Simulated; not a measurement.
# I6Cs2Se, PBE: a self-consistent calculation at fixed positions

Program: an electronic-structure code (development build), plane waves with its own PAW datasets. The cell is a known structure type with other elements put in, then strained and with its atoms displaced. It was generated, and needn't be a real material.

## Input

Lengths are in Å, energies in eV and positions fractional. Keys for the starting density, mixing and convergence are left out.

```yaml
crystal:
  lattice:
    - [0.22629, 5.825549, 6.167206]
    - [5.972681, 0.214766, 6.17873]
    - [6.054561, 5.918953, 0.132887]
  atoms:
    - { symbol: I, position: [0.762232, 0.255387, 0.250157] }
    - { symbol: I, position: [0.246206, 0.766566, 0.24061] }
    - { symbol: I, position: [0.235352, 0.751841, 0.747357] }
    - { symbol: I, position: [0.746704, 0.254338, 0.747717] }
    - { symbol: I, position: [0.24206, 0.242648, 0.753512] }
    - { symbol: I, position: [0.756907, 0.73188, 0.25682] }
    - { symbol: Cs, position: [0.250267, 0.239885, 0.266065] }
    - { symbol: Cs, position: [0.753848, 0.754059, 0.75726] }
    - { symbol: Se, position: [0.002072, 0.985836, 0.032747] }
kpoints:
  mp_grid: { grid: [3, 3, 3], shift: [0.0, 0.0, 0.5] }
magnetization:
  spin_polarized: false
scf:
  occupations: { method: fermi_dirac }
  lower_state_search: "off"
hamiltonian:
  pseudopotentials: { kind: paw }
  xc: pbe
basis:
  ecutwfc: 420
```

## Result

- Free energy: -61894.1022 eV per cell, -6877.1225 eV per atom (its zero depends on the PAW datasets)
- Energy extrapolated to zero smearing: -61894.0767 eV per cell
- Valence electrons: 136
- k-points at the start of the run: 14
- Spin: not polarised

Electrons near each atom are the smooth valence density's integral over a sphere (radii in Å: I 1.40, Cs 1.40, Se 1.40). The spheres may overlap, only waves up to 11 Å⁻¹ are summed, and the values aren't ionic charges.

| Atom | Electrons |
|---|---|
| I 1 | 15.02 |
| I 2 | 15.07 |
| I 3 | 15.02 |
| I 4 | 15.04 |
| I 5 | 15.02 |
| I 6 | 15.02 |
| Cs 7 | 6.67 |
| Cs 8 | 6.67 |
| Se 9 | 14.60 |

Long-wave Fourier components of the smooth valence density, as its integral over the cell times exp(-iG·r), in electrons:

| h k l | d, Å | Re | Im |
|---|---|---|---|
| 1 1 1 | 7.058 | 11.2 | -1.62 |
| 0 0 1 | 6.856 | 14.0 | -2.70 |
| 0 1 0 | 6.715 | 14.9 | 1.05 |
| 1 0 0 | 6.702 | 18.7 | -0.10 |
| 1 1 0 | 6.104 | 30.4 | -3.17 |
| 0 1 1 | 5.893 | 30.2 | 0.04 |
| 1 0 1 | 5.758 | 29.8 | -4.06 |
| 1 2 1 | 4.290 | -2.94 | -5.46 |
| 1 1 2 | 4.231 | -3.82 | -5.92 |
| 2 1 1 | 4.230 | -3.69 | -4.38 |
| 1 0 -1 | 4.191 | -3.35 | 1.77 |
| 0 1 -1 | 4.148 | -3.47 | 3.54 |
| 1 -1 0 | 4.015 | -3.27 | -6.41 |
| 2 2 1 | 3.713 | 5.99 | -0.62 |

This state isn't known to be the ground state.
